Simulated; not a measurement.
# O6Ti2Co2, r2SCAN +U: a self-consistent calculation at fixed positions

Program: an electronic-structure code (development build), plane waves with its own PAW datasets. The cell is a slab in vacuum. It was generated, and needn't be a real material.

## Input

Lengths are in Å, energies in eV and positions fractional. Keys for the starting density, mixing and convergence are left out.

```yaml
crystal:
  lattice:
    - [7.530863, 0.0, 0.0]
    - [0.026084, -5.132264, 0.0]
    - [0.0, 0.0, 19.25722252]
  atoms:
    - { symbol: O, position: [0.229446, 0.322945, 0.55860717] }
    - { symbol: O, position: [0.415642, 0.850727, 0.50165637] }
    - { symbol: O, position: [0.600046, 0.29872, 0.44309839] }
    - { symbol: O, position: [0.316193, 0.181779, 0.44139283] }
    - { symbol: O, position: [0.14439, 0.604621, 0.49701365] }
    - { symbol: O, position: [0.962952, 0.206128, 0.55090778] }
    - { symbol: Ti, position: [0.192478, 0.00488, 0.51999964], spin: 1.0 }
    - { symbol: Ti, position: [0.359709, 0.499553, 0.48191565], spin: -1.0 }
    - { symbol: Co, position: [0.867568, 0.483028, 0.48792494], spin: 3.0 }
    - { symbol: Co, position: [0.692662, 0.017485, 0.52040612], spin: -3.0 }
kpoints:
  mp_grid: { grid: [3, 4, 1], shift: [0.5, 0.5, 0.0] }
magnetization:
  spin_polarized: true
scf:
  occupations: { method: cold, width: 0.0375 }
hamiltonian:
  pseudopotentials: { kind: paw }
  xc: r2scan
  hubbard:
    projectors: all-electron-ortho-atomic
    sites: [{ species: Co, l: d, u_eff: 2.56 }]
efield:
  axis: 3
  dipole_correction: true
  amplitude: 0.252
basis:
  ecutwfc: 500
```

## Result

- Free energy: -18677.2806 eV per cell, -1867.7281 eV per atom (its zero depends on the PAW datasets)
- Energy extrapolated to zero smearing: -18677.2806 eV per cell
- Valence electrons: 94
- k-points at the start of the run: 6
- Spin: collinear
- Total spin moment of the cell: about 0.0 μB

Electrons near each atom are the smooth valence density's integral over a sphere (radii in Å: O 0.95, Ti 1.40, Co 1.39). The spheres may overlap, only waves up to 11 Å⁻¹ are summed, and the values aren't ionic charges. The spin moments are the program's own, from other spheres that don't overlap.

| Atom | Electrons | Spin moment, μB |
|---|---|---|
| O 1 | 5.69 | 0.07 |
| O 2 | 5.75 | -0.02 |
| O 3 | 5.45 | -0.33 |
| O 4 | 5.67 | -0.07 |
| O 5 | 5.78 | 0.04 |
| O 6 | 5.55 | 0.23 |
| Ti 7 | 11.67 | 0.00 |
| Ti 8 | 12.25 | 0.01 |
| Co 9 | 15.87 | 2.50 |
| Co 10 | 15.69 | -2.57 |

Long-wave Fourier components of the smooth valence density, as the integral over the cell of the density times exp(-iG·r), in electrons:

| h k l | d, Å | Re | Im |
|---|---|---|---|
| 0 0 1 | 19.257 | -91.1 | 0.66 |
| 0 0 2 | 9.629 | 83.1 | -1.35 |
| 1 0 0 | 7.531 | -0.07 | -5.57 |
| 1 0 1 | 7.013 | 0.13 | 9.24 |
| 1 0 -1 | 7.013 | -0.32 | 0.77 |
| 0 0 3 | 6.419 | -71.3 | 2.06 |
| 1 0 2 | 5.932 | 0.24 | -11.1 |
| 1 0 -2 | 5.932 | 0.84 | 4.24 |
| 0 1 0 | 5.132 | -1.43 | -16.6 |
| 0 1 1 | 4.959 | 1.40 | 19.7 |
| 0 1 -1 | 4.959 | 1.52 | 10.6 |
| 1 0 3 | 4.885 | -1.03 | 10.9 |
| 1 0 -3 | 4.885 | -1.30 | -8.50 |
| 0 0 4 | 4.814 | 57.7 | -2.78 |

This state isn't known to be the ground state.
